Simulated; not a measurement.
# Bi2Ag2K3, RPBE: a self-consistent calculation at fixed positions

Program: an electronic-structure code (development build), plane waves with its own PAW datasets. The cell is a crystal's, with a point defect. It was generated, and needn't be a real material.

## Input

Lengths are in Å, energies in eV and positions fractional. Keys for the starting density, mixing and convergence are left out.

```yaml
crystal:
  lattice:
    - [5.357115, 4.194564, -0.126784]
    - [5.390239, -4.236304, 0.029716]
    - [0.058186, 0.118215, -6.250027]
  atoms:
    - { symbol: Bi, position: [0.229119, 0.745894, 0.750438] }
    - { symbol: Bi, position: [0.763564, 0.239192, 0.247613] }
    - { symbol: Ag, position: [0.497252, 0.498285, 0.984351] }
    - { symbol: Ag, position: [0.51354, 0.483863, 0.514797] }
    - { symbol: K, position: [0.313038, 0.067569, 0.214092] }
    - { symbol: K, position: [0.965482, 0.690523, 0.268418] }
    - { symbol: K, position: [0.0349, 0.305961, 0.749901] }
kpoints:
  mp_grid: { grid: [3, 3, 3], shift: [0.5, 0.0, 0.5] }
magnetization:
  spin_polarized: false
scf:
  occupations: { method: fermi_dirac }
  lower_state_search: "off"
hamiltonian:
  pseudopotentials: { kind: paw }
  xc: rpbe
basis:
  ecutwfc: 420
```

## Result

- Free energy: -44648.6981 eV per cell, -6378.3854 eV per atom (its zero depends on the PAW datasets)
- Energy extrapolated to zero smearing: -44648.6015 eV per cell
- Valence electrons: 95
- k-points at the start of the run: 14
- Spin: not polarised

Electrons near each atom are the smooth valence density's integral over a sphere (radii in Å: Bi 1.40, Ag 1.40, K 1.40). The spheres may overlap, only waves up to 11 Å⁻¹ are summed, and the values aren't ionic charges.

| Atom | Electrons |
|---|---|
| Bi 1 | 12.96 |
| Bi 2 | 12.96 |
| Ag 3 | 18.05 |
| Ag 4 | 18.10 |
| K 5 | 7.82 |
| K 6 | 7.83 |
| K 7 | 7.83 |

Long-wave Fourier components of the smooth valence density, as its integral over the cell times exp(-iG·r), in electrons:

| h k l | d, Å | Re | Im |
|---|---|---|---|
| 0 1 0 | 6.658 | -32.5 | -5.13 |
| 1 0 0 | 6.604 | -19.8 | -5.75 |
| 0 0 1 | 6.246 | 1.04 | -3.96 |
| 1 1 0 | 5.373 | 44.3 | -2.48 |
| 1 0 1 | 4.633 | 17.8 | -3.01 |
| 0 1 -1 | 4.597 | 14.1 | 9.77 |
| 0 1 1 | 4.514 | -10.8 | -9.76 |
| 1 0 -1 | 4.448 | -20.0 | -2.98 |
| 1 -1 0 | 4.213 | 7.40 | -8.54 |
| 1 1 1 | 4.111 | 3.96 | 5.89 |
| 1 1 -1 | 4.036 | -4.77 | -8.59 |
| 1 -1 1 | 3.555 | -14.1 | 4.65 |
| 1 -1 -1 | 3.433 | 14.2 | -0.49 |
| 0 2 0 | 3.329 | 4.79 | -2.94 |

This state isn't known to be the ground state.
